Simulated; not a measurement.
# H2Y2C, PBE: a self-consistent calculation at fixed positions

Program: an electronic-structure code (development build), plane waves with its own PAW datasets. The cell matches entry 1531885 of the Crystallography Open Database, at 1.008 times its volume per atom.

## Input

Lengths are in Å, energies in eV and positions fractional. Keys for the starting density, mixing and convergence are left out.

```yaml
crystal:
  lattice:
    - [1.832986, 3.174822, 0.0]
    - [-1.832986, 3.174822, 0.0]
    - [0.0, 0.0, 6.014315]
  atoms:
    - { symbol: H, position: [0.3333, 0.3334, 0.607] }
    - { symbol: H, position: [0.6667, 0.6666, 0.393] }
    - { symbol: "Y", position: [0.3333, 0.3334, 0.2265] }
    - { symbol: "Y", position: [0.6667, 0.6666, 0.7735] }
    - { symbol: C, position: [0.0, 0.0, 0.0] }
kpoints:
  mp_grid: { grid: [6, 6, 3], shift: [0.0, 0.0, 0.0] }
magnetization:
  spin_polarized: false
scf:
  occupations: { method: fermi_dirac }
  lower_state_search: "off"
hamiltonian:
  pseudopotentials: { kind: paw }
  xc: pbe
basis:
  ecutwfc: 420
```

## Result

- Free energy: -7982.7835 eV per cell, -1596.5567 eV per atom (its zero depends on the PAW datasets)
- Energy extrapolated to zero smearing: -7982.7726 eV per cell
- Valence electrons: 28
- k-points at the start of the run: 34
- Spin: not polarised

Electrons near each atom are the smooth valence density's integral over a sphere (radii in Å: H 0.66, Y 1.40, C 1.06). The spheres may overlap, only waves up to 11 Å⁻¹ are summed, and the values aren't ionic charges.

| Atom | Electrons |
|---|---|
| H 1 | 0.68 |
| H 2 | 0.68 |
| Y 3 | 8.94 |
| Y 4 | 8.94 |
| C 5 | 3.66 |

Long-wave Fourier components of the smooth valence density, as its integral over the cell times exp(-iG·r), in electrons:

| h k l | d, Å | Re | Im |
|---|---|---|---|
| 0 0 1 | 6.014 | 4.89 | 0.00 |
| 0 1 0 | 3.175 | -3.80 | 0.00 |
| 1 1 0 | 3.175 | -3.80 | 0.00 |
| 1 0 0 | 3.175 | -3.80 | 0.00 |
| 0 0 2 | 3.007 | -7.28 | 0.00 |
| 0 1 1 | 2.808 | -5.38 | 0.00 |
| 0 1 -1 | 2.808 | 9.75 | 0.00 |
| 1 0 1 | 2.808 | -5.39 | 0.00 |
| 1 0 -1 | 2.808 | 9.75 | 0.00 |
| 1 1 1 | 2.808 | 9.75 | 0.00 |
| 1 1 -1 | 2.808 | -5.39 | 0.00 |
| 0 1 2 | 2.183 | 1.90 | 0.00 |
| 0 1 -2 | 2.183 | 7.11 | 0.00 |
| 1 0 2 | 2.183 | 1.90 | 0.00 |

This state isn't known to be the ground state.
